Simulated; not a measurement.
# Pd4Ta2Na2, PBE: a self-consistent calculation at fixed positions

Program: an electronic-structure code (development build), plane waves with its own PAW datasets. The cell is a known structure type with other elements put in, at an estimated volume. It was generated, and needn't be a real material.

## Input

Lengths are in Å, energies in eV and positions fractional. Keys for the starting density, mixing and convergence are left out.

```yaml
crystal:
  lattice:
    - [0.0, 4.748018, 0.0]
    - [4.748018, 0.0, 0.0]
    - [2.374009, 2.374009, -5.358087]
  atoms:
    - { symbol: Pd, position: [0.219, 0.219, 0.562] }
    - { symbol: Pd, position: [0.969, 0.469, 0.062] }
    - { symbol: Pd, position: [0.531, 0.031, 0.938] }
    - { symbol: Pd, position: [0.781, 0.781, 0.438] }
    - { symbol: Ta, position: [0.0, 0.0, 0.0] }
    - { symbol: Ta, position: [0.75, 0.25, 0.5] }
    - { symbol: Na, position: [0.5, 0.5, 0.0] }
    - { symbol: Na, position: [0.25, 0.75, 0.5] }
kpoints:
  mp_grid: { grid: [4, 4, 4], shift: [0.0, 0.0, 0.0] }
magnetization:
  spin_polarized: false
scf:
  occupations: { method: fermi_dirac, width: 0.1191 }
  lower_state_search: "off"
hamiltonian:
  pseudopotentials: { kind: paw }
  xc: pbe
basis:
  ecutwfc: 420
```

## Result

- Free energy: -50719.9681 eV per cell, -6339.9960 eV per atom (its zero depends on the PAW datasets)
- Energy extrapolated to zero smearing: -50719.8595 eV per cell
- Valence electrons: 116
- k-points at the start of the run: 13
- Spin: not polarised

Electrons near each atom are the smooth valence density's integral over a sphere (radii in Å: Pd 1.40, Ta 1.40, Na 1.40). The spheres may overlap, only waves up to 11 Å⁻¹ are summed, and the values aren't ionic charges.

| Atom | Electrons |
|---|---|
| Pd 1 | 17.90 |
| Pd 2 | 17.90 |
| Pd 3 | 17.90 |
| Pd 4 | 17.90 |
| Ta 5 | 12.00 |
| Ta 6 | 12.00 |
| Na 7 | 9.09 |
| Na 8 | 9.09 |

Long-wave Fourier components of the smooth valence density, as its integral over the cell times exp(-iG·r), in electrons:

| h k l | d, Å | Re | Im |
|---|---|---|---|
| 0 1 0 | 4.341 | 7.13 | -7.13 |
| 0 1 1 | 4.341 | 7.13 | 7.13 |
| 1 0 0 | 4.341 | 7.13 | 7.13 |
| 1 0 1 | 4.341 | 7.13 | -7.13 |
| 0 1 2 | 2.854 | -12.8 | 12.8 |
| 0 1 -1 | 2.854 | -12.8 | -12.8 |
| 1 0 2 | 2.854 | -12.8 | -12.8 |
| 1 0 -1 | 2.854 | -12.8 | 12.8 |
| 1 1 0 | 2.845 | -15.9 | 0.00 |
| 1 1 2 | 2.845 | -15.9 | 0.00 |
| 1 -1 1 | 2.845 | -15.9 | 0.00 |
| 1 -1 -1 | 2.845 | -15.9 | 0.00 |
| 0 0 2 | 2.679 | 53.9 | 0.00 |
| 0 2 1 | 2.374 | 58.3 | 0.00 |

This state isn't known to be the ground state.
